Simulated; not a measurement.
# Cl8Si4Na, RPBE: a self-consistent calculation at fixed positions

Program: an electronic-structure code (development build), plane waves with its own PAW datasets. The cell is a crystal's, with a point defect. It was generated, and needn't be a real material.

## Input

Lengths are in Å, energies in eV and positions fractional. Keys for the starting density, mixing and convergence are left out.

```yaml
crystal:
  lattice:
    - [7.780582, -0.033478, 0.068583]
    - [-0.039553, 9.221857, 0.021949]
    - [0.038987, 0.010561, 4.374136]
  atoms:
    - { symbol: Cl, position: [0.025428, 0.873617, 0.234949] }
    - { symbol: Cl, position: [0.956473, 0.144168, 0.722739] }
    - { symbol: Cl, position: [0.524064, 0.654581, 0.223398] }
    - { symbol: Cl, position: [0.482519, 0.363721, 0.732862] }
    - { symbol: Cl, position: [0.651374, 0.096548, 0.250217] }
    - { symbol: Cl, position: [0.339401, 0.944487, 0.743178] }
    - { symbol: Cl, position: [0.120216, 0.426546, 0.274347] }
    - { symbol: Cl, position: [0.87029, 0.568884, 0.776355] }
    - { symbol: Si, position: [0.241846, 0.092424, 0.299413] }
    - { symbol: Si, position: [0.804793, 0.93665, 0.682397] }
    - { symbol: Si, position: [0.723863, 0.406837, 0.198032] }
    - { symbol: Si, position: [0.229026, 0.590931, 0.776222] }
    - { symbol: Na, position: [0.786325, 0.698615, 0.218581] }
kpoints:
  mp_grid: { grid: [3, 2, 4], shift: [0.0, 0.0, 0.5] }
magnetization:
  spin_polarized: false
scf:
  occupations: { method: methfessel_paxton, width: 0.0134 }
  lower_state_search: "off"
hamiltonian:
  pseudopotentials: { kind: paw }
  xc: rpbe
basis:
  ecutwfc: 420
```

## Result

- Free energy: -12713.0428 eV per cell, -977.9264 eV per atom (its zero depends on the PAW datasets)
- Energy extrapolated to zero smearing: -12713.0426 eV per cell
- Valence electrons: 81
- k-points at the start of the run: 12
- Spin: not polarised

Electrons near each atom are the smooth valence density's integral over a sphere (radii in Å: Cl 1.28, Si 1.40, Na 1.40). The spheres may overlap, only waves up to 11 Å⁻¹ are summed, and the values aren't ionic charges.

| Atom | Electrons |
|---|---|
| Cl 1 | 6.21 |
| Cl 2 | 6.22 |
| Cl 3 | 6.26 |
| Cl 4 | 6.11 |
| Cl 5 | 6.13 |
| Cl 6 | 6.15 |
| Cl 7 | 6.13 |
| Cl 8 | 6.25 |
| Si 9 | 2.53 |
| Si 10 | 2.81 |
| Si 11 | 2.54 |
| Si 12 | 2.44 |
| Na 13 | 8.94 |

Long-wave Fourier components of the smooth valence density, as its integral over the cell times exp(-iG·r), in electrons:

| h k l | d, Å | Re | Im |
|---|---|---|---|
| 0 1 0 | 9.222 | -2.08 | 5.84 |
| 1 0 0 | 7.779 | 4.55 | 9.05 |
| 1 -1 0 | 5.972 | 7.36 | -5.50 |
| 1 1 0 | 5.921 | -3.62 | -0.76 |
| 0 2 0 | 4.611 | 6.31 | -5.88 |
| 0 0 1 | 4.374 | 0.79 | -7.40 |
| 1 -2 0 | 3.982 | -11.6 | -7.32 |
| 0 1 1 | 3.959 | 6.85 | 5.83 |
| 1 2 0 | 3.951 | 14.8 | -7.05 |
| 0 1 -1 | 3.944 | -12.3 | 1.76 |
| 2 0 0 | 3.890 | 1.37 | 3.48 |
| 1 0 1 | 3.842 | 7.13 | 1.60 |
| 1 0 -1 | 3.784 | -7.93 | 3.53 |
| 2 -1 0 | 3.595 | 5.50 | 6.69 |

This state isn't known to be the ground state.
